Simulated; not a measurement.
# Fe2VGa, PBE: a self-consistent calculation at fixed positions

Program: an electronic-structure code (development build), plane waves with its own PAW datasets. The cell is a known structure type with other elements put in, at an estimated volume. It was generated, and needn't be a real material.

## Input

Lengths are in Å, energies in eV and positions fractional. Keys for the starting density, mixing and convergence are left out.

```yaml
crystal:
  lattice:
    - [0.0, 2.88457, 2.88457]
    - [2.88457, 0.0, 2.88457]
    - [2.88457, 2.88457, 0.0]
  atoms:
    - { symbol: Fe, position: [0.25, 0.25, 0.25] }
    - { symbol: Fe, position: [0.75, 0.75, 0.75] }
    - { symbol: V, position: [0.5, 0.5, 0.5] }
    - { symbol: Ga, position: [0.0, 0.0, 0.0] }
kpoints:
  mp_grid: { grid: [5, 5, 5], shift: [0.0, 0.0, 0.0] }
magnetization:
  spin_polarized: false
scf:
  occupations: { method: fermi_dirac }
  lower_state_search: "off"
hamiltonian:
  pseudopotentials: { kind: paw }
  xc: pbe
basis:
  ecutwfc: 420
```

## Result

- Free energy: -15657.5897 eV per cell, -3914.3974 eV per atom (its zero depends on the PAW datasets)
- Energy extrapolated to zero smearing: -15657.5719 eV per cell
- Valence electrons: 58
- k-points at the start of the run: 10
- Spin: not polarised

Electrons near each atom are the smooth valence density's integral over a sphere (radii in Å: Fe 1.40, V 1.40, Ga 1.40). The spheres may overlap, only waves up to 11 Å⁻¹ are summed, and the values aren't ionic charges.

| Atom | Electrons |
|---|---|
| Fe 1 | 16.05 |
| Fe 2 | 16.05 |
| V 3 | 12.44 |
| Ga 4 | 12.59 |

Long-wave Fourier components of the smooth valence density, as its integral over the cell times exp(-iG·r), in electrons:

| h k l | d, Å | Re | Im |
|---|---|---|---|
| 1 1 1 | 3.331 | 0.67 | 0.00 |
| 0 0 1 | 3.331 | 0.67 | 0.00 |
| 0 1 0 | 3.331 | 0.67 | 0.00 |
| 1 0 0 | 3.331 | 0.67 | 0.00 |
| 0 1 1 | 2.885 | -5.45 | 0.00 |
| 1 0 1 | 2.885 | -5.45 | 0.00 |
| 1 1 0 | 2.885 | -5.45 | 0.00 |
| 1 2 1 | 2.040 | 29.8 | 0.00 |
| 2 1 1 | 2.040 | 29.8 | 0.00 |
| 0 1 -1 | 2.040 | 29.8 | 0.00 |
| 1 0 -1 | 2.040 | 29.8 | 0.00 |
| 1 1 2 | 2.040 | 29.8 | 0.00 |
| 1 -1 0 | 2.040 | 29.8 | 0.00 |
| 0 1 2 | 1.740 | 1.47 | 0.00 |

This state isn't known to be the ground state.
